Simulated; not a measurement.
# Co2Cl2, a composed functional: a self-consistent calculation at fixed positions

Program: an electronic-structure code (development build), plane waves with its own PAW datasets. The cell is a known structure type with other elements put in, at an estimated volume. It was generated, and needn't be a real material.

## Input

Lengths are in Å, energies in eV and positions fractional. Keys for the starting density, mixing and convergence are left out.

```yaml
crystal:
  lattice:
    - [3.49801291, 0.0, 0.0]
    - [-1.74900645, 3.02937224, 0.0]
    - [0.0, 0.0, 5.69844758]
  atoms:
    - { symbol: Co, position: [0.6667, 0.3333, 0.0] }
    - { symbol: Co, position: [0.3334, 0.6667, 0.5] }
    - { symbol: Cl, position: [0.6667, 0.3333, 0.377] }
    - { symbol: Cl, position: [0.3334, 0.6667, 0.877] }
kpoints:
  mp_grid: { grid: [6, 6, 3], shift: [0.0, 0.0, 0.5] }
magnetization:
  spin_polarized: false
scf:
  occupations: { method: fermi_dirac }
  lower_state_search: "off"
hamiltonian:
  pseudopotentials: { kind: paw }
  xc:
    exchange: { pbe: { weight: 1.0, kappa: 0.513, mu: 0.2044 } }
    correlation: lyp
basis:
  ecutwfc: 420
```

## Result

- Free energy: -12380.2740 eV per cell, -3095.0685 eV per atom (its zero depends on the PAW datasets)
- Energy extrapolated to zero smearing: -12380.1664 eV per cell
- Valence electrons: 48
- k-points at the start of the run: 26
- Spin: not polarised

Electrons near each atom are the smooth valence density's integral over a sphere (radii in Å: Co 1.39, Cl 1.28). The spheres may overlap, only waves up to 11 Å⁻¹ are summed, and the values aren't ionic charges.

| Atom | Electrons |
|---|---|
| Co 1 | 17.24 |
| Co 2 | 17.24 |
| Cl 3 | 6.67 |
| Cl 4 | 6.67 |

Long-wave Fourier components of the smooth valence density, as its integral over the cell times exp(-iG·r), in electrons:

| h k l | d, Å | Re | Im |
|---|---|---|---|
| 0 1 0 | 3.029 | -16.2 | 0.00 |
| 1 0 0 | 3.029 | -16.2 | 0.01 |
| 1 -1 0 | 3.029 | -16.2 | 0.01 |
| 0 0 2 | 2.849 | 24.8 | 6.40 |
| 0 1 1 | 2.675 | -3.50 | -17.0 |
| 0 1 -1 | 2.675 | 3.50 | -17.0 |
| 1 0 1 | 2.675 | 3.50 | 17.0 |
| 1 0 -1 | 2.675 | -3.49 | 17.0 |
| 1 -1 1 | 2.675 | -3.50 | -17.0 |
| 1 -1 -1 | 2.675 | 3.49 | -17.0 |
| 0 1 2 | 2.075 | -9.99 | -1.59 |
| 0 1 -2 | 2.075 | -9.99 | 1.59 |
| 1 0 2 | 2.075 | -10.0 | -1.59 |
| 1 0 -2 | 2.075 | -9.99 | 1.60 |

This state isn't known to be the ground state.
